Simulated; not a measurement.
# Sr2F2Bi2S4, r2SCAN: a self-consistent calculation at fixed positions

Program: an electronic-structure code (development build), plane waves with its own PAW datasets. The cell is strained, with displaced atoms. It was generated, and needn't be a real material.

## Input

Lengths are in Å, energies in eV and positions fractional. Keys for the starting density, mixing and convergence are left out.

```yaml
crystal:
  lattice:
    - [4.172933, 0.006801, 0.018606]
    - [0.006801, 4.070812, -0.069422]
    - [0.063012, -0.235106, 14.66556]
  atoms:
    - { symbol: Sr, position: [0.237273, 0.254256, 0.11165] }
    - { symbol: Sr, position: [0.759161, 0.786367, 0.886373] }
    - { symbol: F, position: [0.740328, 0.249712, 0.995264] }
    - { symbol: F, position: [0.172866, 0.75386, 0.009867] }
    - { symbol: Bi, position: [0.300419, 0.294063, 0.630183] }
    - { symbol: Bi, position: [0.792525, 0.740354, 0.376395] }
    - { symbol: S, position: [0.203599, 0.217802, 0.374506] }
    - { symbol: S, position: [0.794317, 0.777727, 0.628329] }
    - { symbol: S, position: [0.244799, 0.262545, 0.801515] }
    - { symbol: S, position: [0.80236, 0.707844, 0.174121] }
kpoints:
  mp_grid: { grid: [4, 5, 2], shift: [0.0, 0.0, 0.0] }
magnetization:
  spin_polarized: false
scf:
  occupations: { method: fermi_dirac }
  lower_state_search: "off"
hamiltonian:
  pseudopotentials: { kind: paw }
  xc: r2scan
basis:
  ecutwfc: 500
```

## Result

- Free energy: -37187.4755 eV per cell, -3718.7476 eV per atom (its zero depends on the PAW datasets)
- Energy extrapolated to zero smearing: -37187.4662 eV per cell
- Valence electrons: 88
- k-points at the start of the run: 22
- Spin: not polarised

Electrons near each atom are the smooth valence density's integral over a sphere (radii in Å: Sr 1.40, F 0.96, Bi 1.40, S 1.32). The spheres may overlap, only waves up to 11 Å⁻¹ are summed, and the values aren't ionic charges.

| Atom | Electrons |
|---|---|
| Sr 1 | 8.02 |
| Sr 2 | 7.96 |
| F 3 | 6.72 |
| F 4 | 6.72 |
| Bi 5 | 12.60 |
| Bi 6 | 12.59 |
| S 7 | 5.26 |
| S 8 | 5.22 |
| S 9 | 5.32 |
| S 10 | 5.23 |

Long-wave Fourier components of the smooth valence density, as the integral over the cell of the density times exp(-iG·r), in electrons:

| h k l | d, Å | Re | Im |
|---|---|---|---|
| 0 0 1 | 14.659 | 4.70 | 0.67 |
| 0 0 2 | 7.330 | 7.95 | -1.62 |
| 0 0 3 | 4.886 | 20.1 | -3.88 |
| 1 0 0 | 4.173 | 6.65 | 0.72 |
| 0 1 0 | 4.069 | -1.86 | 0.10 |
| 1 0 1 | 4.023 | 9.43 | -4.71 |
| 1 0 -1 | 4.004 | -4.40 | 6.17 |
| 0 1 -1 | 3.955 | -6.47 | -0.22 |
| 0 1 1 | 3.888 | 9.95 | -0.26 |
| 0 0 4 | 3.665 | -24.4 | 0.70 |
| 1 0 2 | 3.640 | -16.5 | 6.09 |
| 1 0 -2 | 3.613 | 20.4 | -2.00 |
| 0 1 -2 | 3.609 | 17.6 | -2.82 |
| 0 1 2 | 3.509 | -14.9 | 5.08 |

This state isn't known to be the ground state.
